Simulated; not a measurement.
# Y2Cd2, r2SCANh: a self-consistent calculation at fixed positions

Program: an electronic-structure code (development build), plane waves with its own PAW datasets. The cell is a known structure type with other elements put in, then strained and with its atoms displaced. It was generated, and needn't be a real material.

## Input

Lengths are in Å, energies in eV and positions fractional. Keys for the starting density, mixing and convergence are left out.

```yaml
crystal:
  lattice:
    - [0.032328, 3.999606, 4.084945]
    - [3.96115, 0.030858, 4.086414]
    - [3.974869, 4.014795, 0.017139]
  atoms:
    - { symbol: "Y", position: [0.991511, 0.02854, 0.063202] }
    - { symbol: "Y", position: [0.167459, 0.256671, 0.326618] }
    - { symbol: Cd, position: [0.417342, 0.572471, 0.596879] }
    - { symbol: Cd, position: [0.770989, 0.727294, 0.710149] }
kpoints:
  mp_grid: { grid: [3, 3, 2], shift: [0, 0, 0] }
magnetization:
  spin_polarized: false
scf:
  occupations: { method: fermi_dirac }
hamiltonian:
  pseudopotentials: { kind: paw }
  xc: r2scanh
basis:
  ecutwfc: 500
```

## Result

The hybrid ran on the mesh above. Its free energy and density were then corrected to a 4×4×4 mesh, by adding the change that an r2SCAN run showed between the two meshes.

- Free energy: -24254.0938 eV per cell, -6063.5235 eV per atom (its zero depends on the PAW datasets)
- Valence electrons: 62
- k-points at the start of the run: 10
- Spin: not polarised

Electrons near each atom are the smooth valence density's integral over a sphere (radii in Å: Y 1.40, Cd 1.40). The spheres may overlap, only waves up to 11 Å⁻¹ are summed, and the values aren't ionic charges.

| Atom | Electrons |
|---|---|
| Y 1 | 8.75 |
| Y 2 | 8.75 |
| Cd 3 | 18.65 |
| Cd 4 | 18.68 |

Long-wave Fourier components of the smooth valence density, as the integral over the cell of the density times exp(-iG·r), in electrons:

| h k l | d, Å | Re | Im |
|---|---|---|---|
| 1 1 1 | 4.657 | -3.48 | -3.75 |
| 0 0 1 | 4.631 | -14.4 | 16.1 |
| 0 1 0 | 4.609 | -10.3 | 15.0 |
| 1 0 0 | 4.606 | -0.99 | 2.11 |
| 1 1 0 | 4.077 | 0.69 | -3.21 |
| 1 0 1 | 3.991 | -0.35 | -5.82 |
| 0 1 1 | 3.952 | -7.05 | -20.0 |
| 2 1 1 | 2.858 | 34.6 | 1.53 |
| 0 1 -1 | 2.847 | 34.5 | 3.64 |
| 1 2 1 | 2.844 | 27.2 | -9.11 |
| 1 0 -1 | 2.831 | 24.4 | 13.0 |
| 1 1 2 | 2.825 | 23.4 | -11.4 |
| 1 -1 0 | 2.792 | 28.1 | 10.7 |
| 2 2 1 | 2.455 | -8.16 | 10.3 |

This state isn't known to be the ground state.
